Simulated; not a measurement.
# VF6Cs2Mo, r2SCAN: a self-consistent calculation at fixed positions

Program: an electronic-structure code (development build), plane waves with its own PAW datasets. The cell is a slab in vacuum. It was generated, and needn't be a real material.

## Input

Lengths are in Å, energies in eV and positions fractional. Keys for the starting density, mixing and convergence are left out.

```yaml
crystal:
  lattice:
    - [6.379585, 0.0, 0.0]
    - [3.212443, 5.474114, 0.0]
    - [0.0, 0.0, 21.15165521]
  atoms:
    - { symbol: V, position: [0.201764, 0.214438, 0.53006267] }
    - { symbol: F, position: [0.072808, 0.471379, 0.5849431] }
    - { symbol: F, position: [0.472432, 0.122201, 0.58947541] }
    - { symbol: F, position: [0.37098, 0.913357, 0.47097082] }
    - { symbol: F, position: [0.89909, 0.379651, 0.48555106] }
    - { symbol: F, position: [0.296127, 0.373578, 0.4897492] }
    - { symbol: F, position: [0.044134, 0.11806, 0.56727715] }
    - { symbol: Cs, position: [0.498874, 0.556262, 0.5981402] }
    - { symbol: Cs, position: [0.884369, 0.892647, 0.47317796] }
    - { symbol: Mo, position: [0.518402, 0.56923, 0.4018598] }
kpoints:
  mp_grid: { grid: [3, 4, 1], shift: [0.0, 0.0, 0.0] }
magnetization:
  spin_polarized: false
scf:
  occupations: { method: fermi_dirac, width: 0.1297 }
  lower_state_search: "off"
hamiltonian:
  pseudopotentials: { kind: paw }
  xc: r2scan
efield:
  axis: 3
  dipole_correction: true
basis:
  ecutwfc: 500
```

## Result

- Free energy: -24114.9723 eV per cell, -2411.4972 eV per atom (its zero depends on the PAW datasets)
- Energy extrapolated to zero smearing: -24114.6268 eV per cell
- Valence electrons: 87
- k-points at the start of the run: 7
- Spin: not polarised

Electrons near each atom are the smooth valence density's integral over a sphere (radii in Å: V 1.40, F 0.96, Cs 1.40, Mo 1.40). The spheres may overlap, only waves up to 11 Å⁻¹ are summed, and the values aren't ionic charges.

| Atom | Electrons |
|---|---|
| V 1 | 14.87 |
| F 2 | 6.77 |
| F 3 | 6.72 |
| F 4 | 6.71 |
| F 5 | 6.74 |
| F 6 | 6.85 |
| F 7 | 6.88 |
| Cs 8 | 6.68 |
| Cs 9 | 6.69 |
| Mo 10 | 12.16 |

Long-wave Fourier components of the smooth valence density, as its integral over the cell times exp(-iG·r), in electrons:

| h k l | d, Å | Re | Im |
|---|---|---|---|
| 0 0 1 | 21.152 | -78.7 | 5.79 |
| 0 0 2 | 10.576 | 57.2 | -9.95 |
| 0 0 3 | 7.051 | -30.6 | 11.2 |
| 1 1 0 | 5.522 | -7.22 | -14.7 |
| 1 0 0 | 5.502 | -4.97 | -18.0 |
| 0 1 0 | 5.474 | -9.58 | -15.9 |
| 1 1 1 | 5.343 | 6.12 | 4.94 |
| 1 1 -1 | 5.343 | 10.8 | 21.8 |
| 1 0 1 | 5.325 | 7.38 | 22.6 |
| 1 0 -1 | 5.325 | -3.11 | 11.8 |
| 0 1 1 | 5.300 | 15.9 | 19.0 |
| 0 1 -1 | 5.300 | -1.94 | 12.5 |
| 0 0 4 | 5.288 | 7.83 | -9.11 |
| 1 1 2 | 4.895 | -7.89 | 4.23 |

This state isn't known to be the ground state.
